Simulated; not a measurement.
# BeSZn2Lu2, PBE: a self-consistent calculation at fixed positions

Program: an electronic-structure code (development build), plane waves with its own PAW datasets. The cell is a stack of two films. It was generated, and needn't be a real material.

## Input

Lengths are in Å, energies in eV and positions fractional. Keys for the starting density, mixing and convergence are left out.

```yaml
crystal:
  lattice:
    - [4.744339, 0.02703, 0.006754]
    - [0.019113, 3.413938, 0.01775]
    - [0.01015, 0.037726, 7.141149]
  atoms:
    - { symbol: Be, position: [0.082055, 0.058497, 0.124298] }
    - { symbol: S, position: [0.372698, 0.586219, 0.11305] }
    - { symbol: Zn, position: [0.305427, 0.369785, 0.482851] }
    - { symbol: Zn, position: [0.774216, 0.39865, 0.771361] }
    - { symbol: Lu, position: [0.766432, 0.890624, 0.459433] }
    - { symbol: Lu, position: [0.283946, 0.849713, 0.810112] }
kpoints:
  mp_grid: { grid: [4, 5, 3], shift: [0.0, 0.0, 0.0] }
magnetization:
  spin_polarized: false
scf:
  occupations: { method: methfessel_paxton, width: 0.1141 }
  lower_state_search: "off"
hamiltonian:
  pseudopotentials: { kind: paw }
  xc: pbe
total_charge: 1
basis:
  ecutwfc: 420
```

## Result

- Free energy: -37109.1231 eV per cell, -6184.8538 eV per atom (its zero depends on the PAW datasets)
- Energy extrapolated to zero smearing: -37109.1235 eV per cell
- Valence electrons: 81
- k-points at the start of the run: 31
- Spin: not polarised

Electrons near each atom are the smooth valence density's integral over a sphere (radii in Å: Be 1.31, S 1.32, Zn 1.40, Lu 1.40). The spheres may overlap, only waves up to 11 Å⁻¹ are summed, and the values aren't ionic charges.

| Atom | Electrons |
|---|---|
| Be 1 | 1.73 |
| S 2 | 5.37 |
| Zn 3 | 11.27 |
| Zn 4 | 11.24 |
| Lu 5 | 22.81 |
| Lu 6 | 23.00 |

Long-wave Fourier components of the smooth valence density, as its integral over the cell times exp(-iG·r), in electrons:

| h k l | d, Å | Re | Im |
|---|---|---|---|
| 0 0 1 | 7.141 | -18.3 | 20.9 |
| 1 0 0 | 4.744 | -6.18 | -2.84 |
| 1 0 1 | 3.957 | 8.85 | -19.6 |
| 1 0 -1 | 3.946 | -11.7 | -16.5 |
| 0 0 2 | 3.570 | 3.42 | 22.2 |
| 0 1 0 | 3.414 | 9.55 | 16.1 |
| 0 1 1 | 3.092 | -11.0 | 2.13 |
| 0 1 -1 | 3.067 | -0.50 | 0.02 |
| 1 0 2 | 2.857 | 0.53 | 10.2 |
| 1 0 -2 | 2.849 | -0.94 | 11.1 |
| 1 1 0 | 2.786 | 4.55 | 1.70 |
| 1 -1 0 | 2.756 | -0.87 | 4.56 |
| 1 1 1 | 2.604 | 39.6 | -10.0 |
| 1 1 -1 | 2.586 | -4.00 | -38.7 |

This state isn't known to be the ground state.
